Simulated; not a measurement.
# Hg2Cs4S4, r2SCAN: a self-consistent calculation at fixed positions

Program: an electronic-structure code (development build), plane waves with its own PAW datasets. The cell is a known structure type with other elements put in, then strained and with its atoms displaced. It was generated, and needn't be a real material.

## Input

Lengths are in Å, energies in eV and positions fractional. Keys for the starting density, mixing and convergence are left out.

```yaml
crystal:
  lattice:
    - [8.123218, -0.006088, -0.012431]
    - [-0.007683, 10.207239, 0.051044]
    - [-0.007155, 0.023279, 4.617847]
  atoms:
    - { symbol: Hg, position: [0.482038, 0.481051, 0.985437] }
    - { symbol: Hg, position: [0.005033, 0.986439, 0.975549] }
    - { symbol: Cs, position: [0.365327, 0.818525, 0.566062] }
    - { symbol: Cs, position: [0.592923, 0.154219, 0.551109] }
    - { symbol: Cs, position: [0.897932, 0.68158, 0.496466] }
    - { symbol: Cs, position: [0.092216, 0.348944, 0.539188] }
    - { symbol: S, position: [0.197191, 0.603696, 0.972815] }
    - { symbol: S, position: [0.745168, 0.396723, 0.051339] }
    - { symbol: S, position: [0.714294, 0.904108, 0.064604] }
    - { symbol: S, position: [0.271498, 0.076764, 0.968307] }
kpoints:
  mp_grid: { grid: [3, 2, 4], shift: [0.0, 0.5, 0.0] }
magnetization:
  spin_polarized: false
scf:
  occupations: { method: fermi_dirac, width: 0.0919 }
  lower_state_search: "off"
hamiltonian:
  pseudopotentials: { kind: paw }
  xc: r2scan
basis:
  ecutwfc: 500
```

## Result

- Free energy: -54031.8794 eV per cell, -5403.1879 eV per atom (its zero depends on the PAW datasets)
- Energy extrapolated to zero smearing: -54031.8794 eV per cell
- Valence electrons: 100
- k-points at the start of the run: 12
- Spin: not polarised

Electrons near each atom are the smooth valence density's integral over a sphere (radii in Å: Hg 1.40, Cs 1.40, S 1.32). The spheres may overlap, only waves up to 11 Å⁻¹ are summed, and the values aren't ionic charges.

| Atom | Electrons |
|---|---|
| Hg 1 | 18.58 |
| Hg 2 | 18.60 |
| Cs 3 | 6.70 |
| Cs 4 | 6.69 |
| Cs 5 | 6.69 |
| Cs 6 | 6.68 |
| S 7 | 5.21 |
| S 8 | 5.28 |
| S 9 | 5.19 |
| S 10 | 5.28 |

Long-wave Fourier components of the smooth valence density, as its integral over the cell times exp(-iG·r), in electrons:

| h k l | d, Å | Re | Im |
|---|---|---|---|
| 0 1 0 | 10.207 | 0.66 | 1.44 |
| 1 0 0 | 8.123 | 0.80 | -3.54 |
| 1 -1 0 | 6.361 | 20.0 | -4.02 |
| 1 1 0 | 6.351 | 23.3 | 6.61 |
| 0 2 0 | 5.103 | 28.0 | 7.32 |
| 0 0 1 | 4.618 | 28.1 | 7.51 |
| 1 -2 0 | 4.324 | 4.13 | -2.07 |
| 1 2 0 | 4.319 | -4.67 | -3.22 |
| 0 1 1 | 4.223 | 1.19 | 0.90 |
| 0 1 -1 | 4.191 | -0.03 | -2.84 |
| 2 0 0 | 4.062 | 19.5 | -0.47 |
| 1 0 -1 | 4.020 | -6.86 | -1.78 |
| 1 0 1 | 4.009 | 4.48 | -2.14 |
| 2 -1 0 | 3.776 | 10.4 | -0.02 |

This state isn't known to be the ground state.
